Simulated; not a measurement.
# Cd4As5I2, a composed functional: a self-consistent calculation at fixed positions

Program: an electronic-structure code (development build), plane waves with its own PAW datasets. The cell is a crystal's, with a point defect. It was generated, and needn't be a real material.

## Input

Lengths are in Å, energies in eV and positions fractional. Keys for the starting density, mixing and convergence are left out.

```yaml
crystal:
  lattice:
    - [4.013999, 4.491361, 0.037791]
    - [4.35201, -4.788575, 0.015367]
    - [1.408162, -0.070043, -7.711056]
  atoms:
    - { symbol: Cd, position: [0.395002, 0.090714, 0.706624] }
    - { symbol: Cd, position: [0.901998, 0.611058, 0.782838] }
    - { symbol: Cd, position: [0.607094, 0.905167, 0.268733] }
    - { symbol: Cd, position: [0.088851, 0.374102, 0.224912] }
    - { symbol: As, position: [0.181252, 0.090988, 0.022223] }
    - { symbol: As, position: [0.919138, 0.831484, 0.472206] }
    - { symbol: As, position: [0.841687, 0.928047, 0.978697] }
    - { symbol: As, position: [0.806608, 0.233237, 0.769076] }
    - { symbol: As, position: [0.197195, 0.781787, 0.24739] }
    - { symbol: I, position: [0.36608, 0.64171, 0.739925] }
    - { symbol: I, position: [0.624099, 0.390185, 0.256216] }
kpoints:
  mp_grid: { grid: [3, 3, 3], shift: [0.5, 0.0, 0.0] }
magnetization:
  spin_polarized: false
scf:
  occupations: { method: cold, width: 0.0691 }
  lower_state_search: "off"
hamiltonian:
  pseudopotentials: { kind: paw }
  xc: { exchange: r2scan, correlation: pbesol }
basis:
  ecutwfc: 500
```

## Result

- Free energy: -72534.7214 eV per cell, -6594.0656 eV per atom (its zero depends on the PAW datasets)
- Energy extrapolated to zero smearing: -72534.7199 eV per cell
- Valence electrons: 189
- k-points at the start of the run: 14
- Spin: not polarised

Electrons near each atom are the smooth valence density's integral over a sphere (radii in Å: Cd 1.40, As 1.40, I 1.40). The spheres may overlap, only waves up to 11 Å⁻¹ are summed, and the values aren't ionic charges.

| Atom | Electrons |
|---|---|
| Cd 1 | 18.62 |
| Cd 2 | 18.81 |
| Cd 3 | 18.83 |
| Cd 4 | 18.65 |
| As 5 | 14.24 |
| As 6 | 14.07 |
| As 7 | 14.30 |
| As 8 | 14.09 |
| As 9 | 14.21 |
| I 10 | 15.16 |
| I 11 | 15.13 |

Long-wave Fourier components of the smooth valence density, as its integral over the cell times exp(-iG·r), in electrons:

| h k l | d, Å | Re | Im |
|---|---|---|---|
| 0 0 1 | 7.720 | 13.7 | -3.30 |
| 0 1 0 | 6.375 | 17.0 | 11.5 |
| 1 0 0 | 5.947 | 15.0 | 6.07 |
| 0 1 1 | 5.286 | 8.54 | -13.9 |
| 1 0 1 | 5.015 | 9.07 | -4.55 |
| 1 -1 0 | 4.631 | -9.28 | -7.24 |
| 0 1 -1 | 4.613 | 5.01 | -10.5 |
| 1 0 -1 | 4.457 | 16.3 | -2.18 |
| 1 1 0 | 4.112 | -14.3 | 6.28 |
| 1 -1 -1 | 3.981 | -11.5 | 13.8 |
| 1 -1 1 | 3.962 | 29.7 | 1.18 |
| 1 1 1 | 3.921 | 0.84 | -11.3 |
| 0 0 2 | 3.860 | -70.8 | 2.58 |
| 0 1 2 | 3.524 | 19.1 | 3.79 |

This state isn't known to be the ground state.
